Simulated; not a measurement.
# F2S2Nd2, PBEsol with spin-orbit coupling: a self-consistent calculation at fixed positions

Program: an electronic-structure code (development build), plane waves with its own PAW datasets. The cell is a known structure type with other elements put in, at an estimated volume. It was generated, and needn't be a real material.

## Input

Lengths are in Å, energies in eV and positions fractional. Keys for the starting density, mixing and convergence are left out.

```yaml
crystal:
  lattice:
    - [3.826785, 0.0, 0.0]
    - [0.0, 3.826785, 0.0]
    - [0.0, 0.0, 6.96015]
  atoms:
    - { symbol: F, position: [0.75, 0.25, 0.0] }
    - { symbol: F, position: [0.25, 0.75, 0.0] }
    - { symbol: S, position: [0.25, 0.25, 0.6449] }
    - { symbol: S, position: [0.75, 0.75, 0.3551] }
    - { symbol: Nd, position: [0.25, 0.25, 0.22864], spin: 3, spin_axis: [1.0, 0.0, 0.0] }
    - { symbol: Nd, position: [0.75, 0.75, 0.77136], spin: 3, spin_axis: [1.0, 0.0, 0.0] }
kpoints:
  mp_grid: { grid: [5, 5, 3], shift: [0.5, 0.5, 0.0] }
magnetization:
  noncollinear: true
  spin_orbit: true
scf:
  occupations: { method: fermi_dirac, width: 0.1244 }
hamiltonian:
  pseudopotentials: { kind: paw_fr }
  xc: pbesol
basis:
  ecutwfc: 420
```

## Result

- Free energy: -17868.3368 eV per cell, -2978.0561 eV per atom (its zero depends on the PAW datasets)
- Energy extrapolated to zero smearing: -17868.0834 eV per cell
- Valence electrons: 54
- k-points at the start of the run: 18
- Spin: spinor wavefunctions
- Total spin moment of the cell: about (5.8, 0.0, 0.0) μB

Electrons near each atom are the smooth valence density's integral over a sphere (radii in Å: F 0.96, S 1.32, Nd 1.40). The spheres may overlap, only waves up to 11 Å⁻¹ are summed, and the values aren't ionic charges. The spin moments are the program's own, under a smooth weight round each atom that overlaps its neighbours', so an atom can show some of a neighbour's spin and they needn't add up to the total.

| Atom | Electrons | Spin moment (x, y, z), μB |
|---|---|---|
| F 1 | 6.71 | 0.04, 0.00, 0.00 |
| F 2 | 6.71 | 0.04, 0.00, 0.00 |
| S 3 | 5.41 | -0.07, 0.00, 0.00 |
| S 4 | 5.41 | -0.07, 0.00, 0.00 |
| Nd 5 | 11.50 | 2.78, 0.00, 0.00 |
| Nd 6 | 11.50 | 2.78, 0.00, 0.00 |

Long-wave Fourier components of the smooth valence density, as its integral over the cell times exp(-iG·r), in electrons:

| h k l | d, Å | Re | Im |
|---|---|---|---|
| 0 0 1 | 6.960 | 10.1 | 0.00 |
| 0 0 2 | 3.480 | -4.96 | 0.00 |
| 0 1 1 | 3.353 | -9.70 | 0.00 |
| 0 1 -1 | 3.353 | 9.70 | 0.00 |
| 1 0 1 | 3.353 | -9.70 | 0.00 |
| 1 0 -1 | 3.353 | 9.70 | 0.00 |
| 1 1 0 | 2.706 | -5.46 | 0.00 |
| 1 -1 0 | 2.706 | 5.46 | 0.00 |
| 0 1 2 | 2.575 | -6.54 | 0.00 |
| 0 1 -2 | 2.575 | 6.54 | 0.00 |
| 1 0 2 | 2.575 | -6.54 | 0.00 |
| 1 0 -2 | 2.575 | 6.54 | 0.00 |
| 1 1 1 | 2.522 | 10.7 | 0.00 |
| 1 1 -1 | 2.522 | 10.7 | 0.00 |

This state isn't known to be the ground state. An open f shell has many self-consistent states, and a run often ends in a higher one.
